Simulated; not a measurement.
# ON, PBE: a self-consistent calculation at fixed positions

Program: an electronic-structure code (development build), plane waves with its own PAW datasets. The cell is a known structure type with other elements put in, then strained and with its atoms displaced. It was generated, and needn't be a real material.

## Input

Lengths are in Å, energies in eV and positions fractional. Keys for the starting density, mixing and convergence are left out.

```yaml
crystal:
  lattice:
    - [0.005204, 1.912885, 1.914801]
    - [1.92757, -0.000826, 1.920831]
    - [1.926273, 1.917617, 0.000472]
  atoms:
    - { symbol: O, position: [0.939636, 0.014811, 0.961994] }
    - { symbol: "N", position: [0.44803, 0.589861, 0.411614] }
kpoints:
  mp_grid: { grid: [8, 8, 8], shift: [0.0, 0.0, 0.5] }
magnetization:
  spin_polarized: false
scf:
  occupations: { method: fermi_dirac }
  lower_state_search: "off"
hamiltonian:
  pseudopotentials: { kind: paw }
  xc: pbe
basis:
  ecutwfc: 420
```

## Result

- Free energy: -943.5864 eV per cell, -471.7932 eV per atom (its zero depends on the PAW datasets)
- Energy extrapolated to zero smearing: -943.5657 eV per cell
- Valence electrons: 11
- k-points at the start of the run: 256
- Spin: not polarised

Electrons near each atom are the smooth valence density's integral over a sphere (radii in Å: O 0.95, N 1.02). The spheres may overlap, only waves up to 11 Å⁻¹ are summed, and the values aren't ionic charges.

| Atom | Electrons |
|---|---|
| O 1 | 5.40 |
| N 2 | 4.38 |

Long-wave Fourier components of the smooth valence density, as the integral over the cell of the density times exp(-iG·r), in electrons:

| h k l | d, Å | Re | Im |
|---|---|---|---|
| 0 1 0 | 2.219 | 1.34 | 0.84 |
| 1 1 1 | 2.218 | 0.71 | 0.92 |
| 0 0 1 | 2.217 | 1.25 | -0.37 |
| 1 0 0 | 2.210 | 0.92 | 0.48 |
| 0 1 1 | 1.924 | 4.48 | 0.39 |
| 1 1 0 | 1.918 | 4.43 | 0.38 |
| 1 0 1 | 1.916 | 3.36 | 2.94 |
| 1 2 1 | 1.361 | 2.01 | 0.43 |
| 1 1 2 | 1.359 | 1.48 | 1.52 |
| 0 1 -1 | 1.357 | 1.67 | -1.12 |
| 1 -1 0 | 1.356 | 1.69 | 1.18 |
| 1 0 -1 | 1.356 | 2.13 | 0.04 |
| 2 1 1 | 1.353 | 1.47 | 1.57 |
| 1 2 2 | 1.161 | 0.32 | 0.42 |

This state isn't known to be the ground state.
